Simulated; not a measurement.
# I6HfRb2, r2SCAN: a self-consistent calculation at fixed positions

Program: an electronic-structure code (development build), plane waves with its own PAW datasets. The cell is a known structure type with other elements put in, at an estimated volume. It was generated, and needn't be a real material.

## Input

Lengths are in Å, energies in eV and positions fractional. Keys for the starting density, mixing and convergence are left out.

```yaml
crystal:
  lattice:
    - [0.0, 5.694378, 5.694378]
    - [5.694378, 0.0, 5.694378]
    - [5.694378, 5.694378, 0.0]
  atoms:
    - { symbol: I, position: [0.7563, 0.2437, 0.2437] }
    - { symbol: I, position: [0.2437, 0.7563, 0.2437] }
    - { symbol: I, position: [0.2437, 0.7563, 0.7563] }
    - { symbol: I, position: [0.7563, 0.2437, 0.7563] }
    - { symbol: I, position: [0.2437, 0.2437, 0.7563] }
    - { symbol: I, position: [0.7563, 0.7563, 0.2437] }
    - { symbol: Hf, position: [0.0, 0.0, 0.0] }
    - { symbol: Rb, position: [0.25, 0.25, 0.25] }
    - { symbol: Rb, position: [0.75, 0.75, 0.75] }
kpoints:
  mp_grid: { grid: [3, 3, 3], shift: [0.0, 0.0, 0.0] }
magnetization:
  spin_polarized: false
scf:
  occupations: { method: fermi_dirac }
  lower_state_search: "off"
hamiltonian:
  pseudopotentials: { kind: paw }
  xc: r2scan
basis:
  ecutwfc: 500
```

## Result

- Free energy: -67469.5713 eV per cell, -7496.6190 eV per atom (its zero depends on the PAW datasets)
- Energy extrapolated to zero smearing: -67469.5713 eV per cell
- Valence electrons: 146
- k-points at the start of the run: 4
- Spin: not polarised

Electrons near each atom are the smooth valence density's integral over a sphere (radii in Å: I 1.40, Hf 1.40, Rb 1.40). The spheres may overlap, only waves up to 11 Å⁻¹ are summed, and the values aren't ionic charges.

| Atom | Electrons |
|---|---|
| I 1 | 15.17 |
| I 2 | 15.17 |
| I 3 | 15.17 |
| I 4 | 15.17 |
| I 5 | 15.17 |
| I 6 | 15.17 |
| Hf 7 | 23.90 |
| Rb 8 | 7.43 |
| Rb 9 | 7.43 |

Long-wave Fourier components of the smooth valence density, as its integral over the cell times exp(-iG·r), in electrons:

| h k l | d, Å | Re | Im |
|---|---|---|---|
| 0 0 1 | 6.575 | 26.9 | 0.00 |
| 0 1 0 | 6.575 | 26.9 | 0.00 |
| 1 0 0 | 6.575 | 26.9 | 0.00 |
| 1 1 1 | 6.575 | 26.9 | 0.00 |
| 0 1 1 | 5.694 | 38.0 | 0.00 |
| 1 0 1 | 5.694 | 38.0 | 0.00 |
| 1 1 0 | 5.694 | 38.0 | 0.00 |
| 0 1 -1 | 4.027 | 6.38 | 0.00 |
| 1 0 -1 | 4.027 | 6.38 | 0.00 |
| 1 1 2 | 4.027 | 6.38 | 0.00 |
| 1 2 1 | 4.027 | 6.38 | 0.00 |
| 1 -1 0 | 4.027 | 6.38 | 0.00 |
| 2 1 1 | 4.027 | 6.38 | 0.00 |
| 1 2 2 | 3.434 | 17.8 | 0.00 |

This state isn't known to be the ground state.
